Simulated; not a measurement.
# O6Sb5P2C2Se, a composed functional: a self-consistent calculation at fixed positions

Program: an electronic-structure code (development build), plane waves with its own PAW datasets. The cell is a crystal's, with a point defect. It was generated, and needn't be a real material.

## Input

Lengths are in Å, energies in eV and positions fractional. Keys for the starting density, mixing and convergence are left out.

```yaml
crystal:
  lattice:
    - [3.707796, 6.280043, 0.029307]
    - [-3.556495, 6.249795, -0.062117]
    - [0.073882, -0.016114, 5.947102]
  atoms:
    - { symbol: O, position: [0.685197, 0.503406, 0.240289] }
    - { symbol: O, position: [0.322888, 0.517696, 0.73239] }
    - { symbol: O, position: [0.809042, 0.174558, 0.248178] }
    - { symbol: O, position: [0.185695, 0.835041, 0.748846] }
    - { symbol: O, position: [0.016723, 0.291773, 0.262522] }
    - { symbol: O, position: [0.975063, 0.696513, 0.761525] }
    - { symbol: Sb, position: [0.263305, 0.884736, 0.268758] }
    - { symbol: Sb, position: [0.749132, 0.087589, 0.756433] }
    - { symbol: Sb, position: [0.860487, 0.741411, 0.264859] }
    - { symbol: Sb, position: [0.154765, 0.260307, 0.746715] }
    - { symbol: P, position: [0.508633, 0.997341, 0.995657] }
    - { symbol: P, position: [0.485832, 0.004286, 0.526486] }
    - { symbol: C, position: [0.809059, 0.33445, 0.268785] }
    - { symbol: C, position: [0.164582, 0.67361, 0.737501] }
    - { symbol: Sb, position: [0.418071, 0.344139, 0.262513] }
    - { symbol: Se, position: [0.591699, 0.668003, 0.735658] }
kpoints:
  mp_grid: { grid: [3, 3, 3], shift: [0.0, 0.0, 0.0] }
magnetization:
  spin_polarized: false
scf:
  occupations: { method: tetrahedron }
  lower_state_search: "off"
hamiltonian:
  pseudopotentials: { kind: paw }
  xc: { exchange: { rpbe: 0.59, slater: 0.41 }, correlation: lda }
basis:
  ecutwfc: 420
```

## Result

- Free energy: -43180.3482 eV per cell, -2698.7718 eV per atom (its zero depends on the PAW datasets)
- Valence electrons: 145
- k-points at the start of the run: 14
- Spin: not polarised

Electrons near each atom are the smooth valence density's integral over a sphere (radii in Å: O 0.95, Sb 1.40, P 1.39, C 1.06, Se 1.40). The spheres may overlap, only waves up to 11 Å⁻¹ are summed, and the values aren't ionic charges.

| Atom | Electrons |
|---|---|
| O 1 | 6.24 |
| O 2 | 6.18 |
| O 3 | 6.17 |
| O 4 | 6.00 |
| O 5 | 5.78 |
| O 6 | 5.88 |
| Sb 7 | 12.87 |
| Sb 8 | 12.95 |
| Sb 9 | 12.84 |
| Sb 10 | 12.91 |
| P 11 | 4.54 |
| P 12 | 4.67 |
| C 13 | 7.11 |
| C 14 | 6.75 |
| Sb 15 | 12.97 |
| Se 16 | 14.90 |

Long-wave Fourier components of the smooth valence density, as its integral over the cell times exp(-iG·r), in electrons:

| h k l | d, Å | Re | Im |
|---|---|---|---|
| 1 0 0 | 6.328 | -3.31 | 1.37 |
| 1 1 0 | 6.264 | 0.62 | -0.56 |
| 0 1 0 | 6.239 | 0.29 | 4.22 |
| 0 0 1 | 5.946 | -5.58 | 2.46 |
| 1 0 1 | 4.375 | 6.58 | 0.85 |
| 0 1 -1 | 4.357 | 10.6 | -2.93 |
| 1 1 -1 | 4.325 | 3.82 | 5.30 |
| 1 1 1 | 4.301 | -3.95 | -2.19 |
| 1 0 -1 | 4.292 | -4.84 | 3.68 |
| 0 1 1 | 4.253 | -8.51 | 0.11 |
| 2 1 0 | 3.646 | -11.5 | 1.84 |
| 1 -1 0 | 3.631 | 8.66 | 1.23 |
| 1 2 0 | 3.595 | 11.3 | 1.97 |
| 2 0 0 | 3.164 | -16.3 | -0.15 |

This state isn't known to be the ground state.
